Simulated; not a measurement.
# GeTe, PBE: a self-consistent calculation at fixed positions

Program: an electronic-structure code (development build), plane waves with its own PAW datasets. The cell is a known structure type with other elements put in, then strained and with its atoms displaced. It was generated, and needn't be a real material.

## Input

Lengths are in Å, energies in eV and positions fractional. Keys for the starting density, mixing and convergence are left out.

```yaml
crystal:
  lattice:
    - [-0.009687, 3.044254, 3.171843]
    - [3.093398, -0.00315, 3.165306]
    - [3.069091, 3.01341, 0.021158]
  atoms:
    - { symbol: Ge, position: [0.025486, 0.022598, 0.97342] }
    - { symbol: Te, position: [0.517407, 0.500346, 0.532073] }
kpoints:
  mp_grid: { grid: [5, 5, 5], shift: [0.5, 0.0, 0.0] }
magnetization:
  spin_polarized: false
scf:
  occupations: { method: fermi_dirac }
  lower_state_search: "off"
hamiltonian:
  pseudopotentials: { kind: paw }
  xc: pbe
basis:
  ecutwfc: 420
```

## Result

- Free energy: -11275.0417 eV per cell, -5637.5209 eV per atom (its zero depends on the PAW datasets)
- Energy extrapolated to zero smearing: -11275.0406 eV per cell
- Valence electrons: 30
- k-points at the start of the run: 63
- Spin: not polarised

Electrons near each atom are the smooth valence density's integral over a sphere (radii in Å: Ge 1.40, Te 1.40). The spheres may overlap, only waves up to 11 Å⁻¹ are summed, and the values aren't ionic charges.

| Atom | Electrons |
|---|---|
| Ge 1 | 12.49 |
| Te 2 | 14.05 |

Long-wave Fourier components of the smooth valence density, as the integral over the cell of the density times exp(-iG·r), in electrons:

| h k l | d, Å | Re | Im |
|---|---|---|---|
| 1 0 0 | 3.587 | -0.37 | -0.50 |
| 0 1 0 | 3.576 | -0.39 | -1.46 |
| 1 1 1 | 3.571 | 0.14 | 1.89 |
| 0 0 1 | 3.539 | -0.18 | 3.86 |
| 1 1 0 | 3.158 | 19.1 | -4.01 |
| 0 1 1 | 3.086 | 19.1 | -1.71 |
| 1 0 1 | 3.030 | 18.6 | -2.84 |
| 1 2 1 | 2.212 | 14.0 | -4.27 |
| 1 0 -1 | 2.202 | 14.2 | -1.89 |
| 2 1 1 | 2.196 | 13.6 | -5.04 |
| 0 1 -1 | 2.177 | 13.9 | -1.03 |
| 1 -1 0 | 2.174 | 14.4 | -0.86 |
| 1 1 2 | 2.150 | 13.4 | -3.00 |
| 2 2 1 | 1.898 | 1.33 | -0.62 |

This state isn't known to be the ground state.
